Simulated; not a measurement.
# In2Pr2Ag4, PBE: a self-consistent calculation at fixed positions

Program: an electronic-structure code (development build), plane waves with its own PAW datasets. The cell is strained, with displaced atoms. It was generated, and needn't be a real material.

## Input

Lengths are in Å, energies in eV and positions fractional. Keys for the starting density, mixing and convergence are left out.

```yaml
crystal:
  lattice:
    - [-3.505618, 0.068393, 3.468355]
    - [3.477121, -0.02404, 3.439857]
    - [-0.092433, 6.833686, 0.044354]
  atoms:
    - { symbol: In, position: [0.004637, 0.971504, 0.00442] }
    - { symbol: In, position: [0.484288, 0.483603, 0.502441] }
    - { symbol: Pr, position: [0.003993, 0.005827, 0.469622], spin: 2.0 }
    - { symbol: Pr, position: [0.530654, 0.489326, 0.955852], spin: -2.0 }
    - { symbol: Ag, position: [0.97702, 0.50137, 0.240484] }
    - { symbol: Ag, position: [0.507608, 0.989802, 0.756958] }
    - { symbol: Ag, position: [0.006297, 0.536846, 0.74778] }
    - { symbol: Ag, position: [0.510976, 0.989744, 0.235366] }
kpoints:
  mp_grid: { grid: [4, 4, 3], shift: [0.5, 0.5, 0.5] }
magnetization:
  spin_polarized: true
scf:
  occupations: { method: gaussian, width: 0.1366 }
hamiltonian:
  pseudopotentials: { kind: paw }
  xc: pbe
basis:
  ecutwfc: 420
```

## Result

- Free energy: -55428.2157 eV per cell, -6928.5270 eV per atom (its zero depends on the PAW datasets)
- Energy extrapolated to zero smearing: -55428.1345 eV per cell
- Valence electrons: 128
- k-points at the start of the run: 24
- Spin: collinear
- Total spin moment of the cell: about 0.1 μB

Electrons near each atom are the smooth valence density's integral over a sphere (radii in Å: In 1.40, Pr 1.40, Ag 1.40). The spheres may overlap, only waves up to 11 Å⁻¹ are summed, and the values aren't ionic charges. The spin moments are the program's own, from other spheres that don't overlap.

| Atom | Electrons | Spin moment, μB |
|---|---|---|
| In 1 | 11.59 | 0.01 |
| In 2 | 11.54 | -0.01 |
| Pr 3 | 10.55 | 2.09 |
| Pr 4 | 10.62 | -2.03 |
| Ag 5 | 18.19 | 0.01 |
| Ag 6 | 18.23 | -0.01 |
| Ag 7 | 18.25 | -0.01 |
| Ag 8 | 18.18 | 0.01 |

Long-wave Fourier components of the smooth valence density, as its integral over the cell times exp(-iG·r), in electrons:

| h k l | d, Å | Re | Im |
|---|---|---|---|
| 0 0 1 | 6.831 | 2.94 | 0.85 |
| 1 0 0 | 4.930 | 0.08 | 3.79 |
| 0 1 0 | 4.891 | 0.26 | 5.72 |
| 1 0 1 | 4.052 | 4.80 | -1.38 |
| 0 1 -1 | 3.995 | 7.79 | 6.12 |
| 0 1 1 | 3.959 | 1.54 | -1.11 |
| 1 0 -1 | 3.946 | -0.28 | 6.39 |
| 1 -1 0 | 3.490 | -24.8 | -4.86 |
| 1 1 0 | 3.454 | -24.7 | 3.37 |
| 0 0 2 | 3.416 | -26.1 | 1.94 |
| 1 -1 1 | 3.142 | -1.65 | -2.63 |
| 1 1 1 | 3.098 | -7.22 | -0.23 |
| 1 -1 -1 | 3.075 | -3.92 | -3.27 |
| 1 1 -1 | 3.067 | 2.35 | -1.59 |

This state isn't known to be the ground state. An open f shell has many self-consistent states, and a run often ends in a higher one.
